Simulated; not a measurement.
# Te4Br2Li2, r2SCANh: a self-consistent calculation at fixed positions

Program: an electronic-structure code (development build), plane waves with its own PAW datasets. The cell is a known structure type with other elements put in, at an estimated volume. It was generated, and needn't be a real material.

## Input

Lengths are in Å, energies in eV and positions fractional. Keys for the starting density, mixing and convergence are left out.

```yaml
crystal:
  lattice:
    - [0.0, 6.633854, 0.0]
    - [6.633854, 0.0, 0.0]
    - [3.316927, 3.316927, -6.104855]
  atoms:
    - { symbol: Te, position: [0.375, 0.35577, 0.75] }
    - { symbol: Te, position: [0.64423, 0.125, 0.25] }
    - { symbol: Te, position: [0.875, 0.89423, 0.75] }
    - { symbol: Te, position: [0.10577, 0.625, 0.25] }
    - { symbol: Br, position: [0.0, 0.0, 0.0] }
    - { symbol: Br, position: [0.75, 0.25, 0.5] }
    - { symbol: Li, position: [0.5, 0.5, 0.0] }
    - { symbol: Li, position: [0.25, 0.75, 0.5] }
kpoints:
  mp_grid: { grid: [2, 2, 2], shift: [0, 0, 0] }
magnetization:
  spin_polarized: false
scf:
  occupations: { method: fermi_dirac }
hamiltonian:
  pseudopotentials: { kind: paw }
  xc: r2scanh
basis:
  ecutwfc: 500
```

## Result

The hybrid ran on the mesh above. Its free energy and density were then corrected to a 3×3×3 mesh, by adding the change that an r2SCAN run showed between the two meshes.

- Free energy: -33971.8882 eV per cell, -4246.4860 eV per atom (its zero depends on the PAW datasets)
- Valence electrons: 84
- k-points at the start of the run: 4
- Spin: not polarised

Electrons near each atom are the smooth valence density's integral over a sphere (radii in Å: Te 1.40, Br 1.40, Li 1.40). The spheres may overlap, only waves up to 11 Å⁻¹ are summed, and the values aren't ionic charges.

| Atom | Electrons |
|---|---|
| Te 1 | 14.04 |
| Te 2 | 14.04 |
| Te 3 | 14.04 |
| Te 4 | 14.04 |
| Br 5 | 6.09 |
| Br 6 | 6.09 |
| Li 7 | 2.52 |
| Li 8 | 2.52 |

Long-wave Fourier components of the smooth valence density, as its integral over the cell times exp(-iG·r), in electrons:

| h k l | d, Å | Re | Im |
|---|---|---|---|
| 0 1 0 | 5.829 | 5.25 | -5.25 |
| 0 1 1 | 5.829 | 5.25 | 5.25 |
| 1 0 0 | 5.829 | 5.25 | 5.25 |
| 1 0 1 | 5.829 | 5.25 | -5.25 |
| 1 1 0 | 3.720 | 11.5 | 43.8 |
| 1 1 2 | 3.720 | 11.5 | -43.8 |
| 1 -1 1 | 3.720 | 11.5 | 43.8 |
| 1 -1 -1 | 3.720 | 11.5 | -43.8 |
| 0 1 2 | 3.469 | -0.47 | 0.47 |
| 0 1 -1 | 3.469 | -0.47 | -0.47 |
| 1 0 2 | 3.469 | -0.47 | -0.47 |
| 1 0 -1 | 3.469 | -0.47 | 0.47 |
| 0 2 1 | 3.317 | -29.7 | 0.00 |
| 2 0 1 | 3.317 | -29.7 | 0.00 |

This state isn't known to be the ground state.
